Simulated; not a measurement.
# Cd13Fe, a composed functional: a self-consistent calculation at fixed positions

Program: an electronic-structure code (development build), plane waves with its own PAW datasets. The cell is a known structure type with other elements put in, at an estimated volume. It was generated, and needn't be a real material.

## Input

Lengths are in Å, energies in eV and positions fractional. Keys for the starting density, mixing and convergence are left out.

```yaml
crystal:
  lattice:
    - [4.328994, 4.528055, 4.8077]
    - [4.328994, -4.528055, 4.8077]
    - [3.653207, 0.0, -4.8077]
  atoms:
    - { symbol: Cd, position: [0.0, 0.0, 0.0] }
    - { symbol: Fe, position: [0.0, 0.0, 0.5] }
    - { symbol: Cd, position: [0.61406, 0.61406, 0.93392] }
    - { symbol: Cd, position: [0.38594, 0.38594, 0.06608] }
    - { symbol: Cd, position: [0.22002, 0.22002, 0.37074] }
    - { symbol: Cd, position: [0.77998, 0.77998, 0.62926] }
    - { symbol: Cd, position: [0.37112, 0.78158, 0.3187] }
    - { symbol: Cd, position: [0.21842, 0.62888, 0.6813] }
    - { symbol: Cd, position: [0.62888, 0.21842, 0.6813] }
    - { symbol: Cd, position: [0.78158, 0.37112, 0.3187] }
    - { symbol: Cd, position: [0.3544, 0.9965, 0.8023] }
    - { symbol: Cd, position: [0.0035, 0.6456, 0.1977] }
    - { symbol: Cd, position: [0.6456, 0.0035, 0.1977] }
    - { symbol: Cd, position: [0.9965, 0.3544, 0.8023] }
kpoints:
  mp_grid: { grid: [3, 3, 3], shift: [0.5, 0.5, 0.0] }
magnetization:
  spin_polarized: false
scf:
  occupations: { method: gaussian, width: 0.0261 }
  lower_state_search: "off"
hamiltonian:
  pseudopotentials: { kind: paw }
  xc:
    exchange: { pbe: { weight: 1.0, kappa: 0.89, mu: 0.2575 } }
    correlation: lyp
basis:
  ecutwfc: 420
```

## Result

- Free energy: -112175.5534 eV per cell, -8012.5395 eV per atom (its zero depends on the PAW datasets)
- Energy extrapolated to zero smearing: -112175.5520 eV per cell
- Valence electrons: 276
- k-points at the start of the run: 10
- Spin: not polarised

Electrons near each atom are the smooth valence density's integral over a sphere (radii in Å: Cd 1.40, Fe 1.40). The spheres may overlap, only waves up to 11 Å⁻¹ are summed, and the values aren't ionic charges.

| Atom | Electrons |
|---|---|
| Cd 1 | 18.69 |
| Fe 2 | 15.16 |
| Cd 3 | 18.69 |
| Cd 4 | 18.69 |
| Cd 5 | 18.66 |
| Cd 6 | 18.66 |
| Cd 7 | 18.65 |
| Cd 8 | 18.65 |
| Cd 9 | 18.65 |
| Cd 10 | 18.65 |
| Cd 11 | 18.67 |
| Cd 12 | 18.67 |
| Cd 13 | 18.67 |
| Cd 14 | 18.67 |

Long-wave Fourier components of the smooth valence density, as its integral over the cell times exp(-iG·r), in electrons:

| h k l | d, Å | Re | Im |
|---|---|---|---|
| 0 1 0 | 7.376 | 8.78 | 0.00 |
| 1 0 0 | 7.376 | 8.78 | 0.00 |
| 1 1 0 | 6.356 | 2.84 | 0.00 |
| 0 0 1 | 5.932 | 4.48 | 0.00 |
| 0 1 -1 | 4.888 | -13.0 | 0.00 |
| 1 0 -1 | 4.888 | -13.0 | 0.00 |
| 1 1 -1 | 4.808 | -6.08 | 0.00 |
| 1 -1 0 | 4.528 | -1.03 | 0.00 |
| 0 1 1 | 4.396 | -13.7 | 0.00 |
| 1 0 1 | 4.396 | -13.7 | 0.00 |
| 1 1 1 | 3.981 | 4.87 | 0.00 |
| 1 2 0 | 3.838 | 0.23 | 0.00 |
| 2 1 0 | 3.838 | 0.23 | 0.00 |
| 0 2 0 | 3.688 | -3.05 | 0.00 |

This state isn't known to be the ground state.
